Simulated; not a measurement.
# F6Cs2MnNa, a composed functional: a self-consistent calculation at fixed positions

Program: an electronic-structure code (development build), plane waves with its own PAW datasets. The cell is a known structure type with other elements put in, then strained and with its atoms displaced. It was generated, and needn't be a real material.

## Input

Lengths are in Å, energies in eV and positions fractional. Keys for the starting density, mixing and convergence are left out.

```yaml
crystal:
  lattice:
    - [-0.003453, 6.106306, -0.001576]
    - [6.107554, -0.003453, -0.004635]
    - [3.055448, 3.052581, -4.47993]
  atoms:
    - { symbol: F, position: [0.21506, 0.225149, 0.576329] }
    - { symbol: F, position: [0.792394, 0.773958, 0.457522] }
    - { symbol: F, position: [0.221643, 0.246129, 0.941257] }
    - { symbol: F, position: [0.208887, 0.803392, 0.984259] }
    - { symbol: F, position: [0.789841, 0.808943, 0.989819] }
    - { symbol: F, position: [0.809779, 0.216478, 0.9749] }
    - { symbol: Cs, position: [0.221125, 0.723682, 0.523282] }
    - { symbol: Cs, position: [0.743452, 0.216534, 0.516605] }
    - { symbol: Mn, position: [0.032252, 0.01059, 0.012111] }
    - { symbol: Na, position: [0.512579, 0.510904, 0.991588] }
kpoints:
  mp_grid: { grid: [2, 2, 3], shift: [0, 0, 0] }
magnetization:
  spin_polarized: false
scf:
  occupations: { method: fermi_dirac }
hamiltonian:
  pseudopotentials: { kind: paw }
  xc:
    exchange: pbe
    correlation: pbe
    exx: { coeff: 0.236, omega: 0.221 }
basis:
  ecutwfc: 420
```

## Result

The hybrid ran on the mesh above. Its free energy and density were then corrected to a 4×4×4 mesh, by adding the change that a PBE run showed between the two meshes.

- Free energy: -21590.5933 eV per cell, -2159.0593 eV per atom (its zero depends on the PAW datasets)
- Valence electrons: 84
- k-points at the start of the run: 8
- Spin: not polarised

Electrons near each atom are the smooth valence density's integral over a sphere (radii in Å: F 0.96, Cs 1.40, Mn 1.40, Na 1.40). The spheres may overlap, only waves up to 11 Å⁻¹ are summed, and the values aren't ionic charges.

| Atom | Electrons |
|---|---|
| F 1 | 6.75 |
| F 2 | 6.75 |
| F 3 | 6.96 |
| F 4 | 6.85 |
| F 5 | 6.74 |
| F 6 | 6.78 |
| Cs 7 | 6.73 |
| Cs 8 | 6.72 |
| Mn 9 | 17.08 |
| Na 10 | 8.17 |

Long-wave Fourier components of the smooth valence density, as its integral over the cell times exp(-iG·r), in electrons:

| h k l | d, Å | Re | Im |
|---|---|---|---|
| 0 1 1 | 5.049 | 15.5 | -1.46 |
| 1 0 1 | 5.046 | 13.9 | -2.16 |
| 1 0 0 | 5.044 | 15.5 | -2.06 |
| 0 1 0 | 5.042 | 13.3 | -0.84 |
| 0 0 1 | 4.477 | 22.1 | 6.41 |
| 1 -1 0 | 4.321 | 23.9 | 0.44 |
| 1 1 1 | 4.316 | 23.3 | -8.12 |
| 1 -1 -1 | 3.110 | 15.3 | -1.28 |
| 1 1 2 | 3.109 | 15.2 | -2.11 |
| 1 -1 1 | 3.108 | 13.4 | 0.86 |
| 1 1 0 | 3.105 | 13.4 | -0.89 |
| 0 2 1 | 3.054 | 15.0 | -1.10 |
| 2 0 1 | 3.053 | 14.5 | -8.05 |
| 0 1 2 | 2.683 | 5.61 | 0.82 |

This state isn't known to be the ground state.
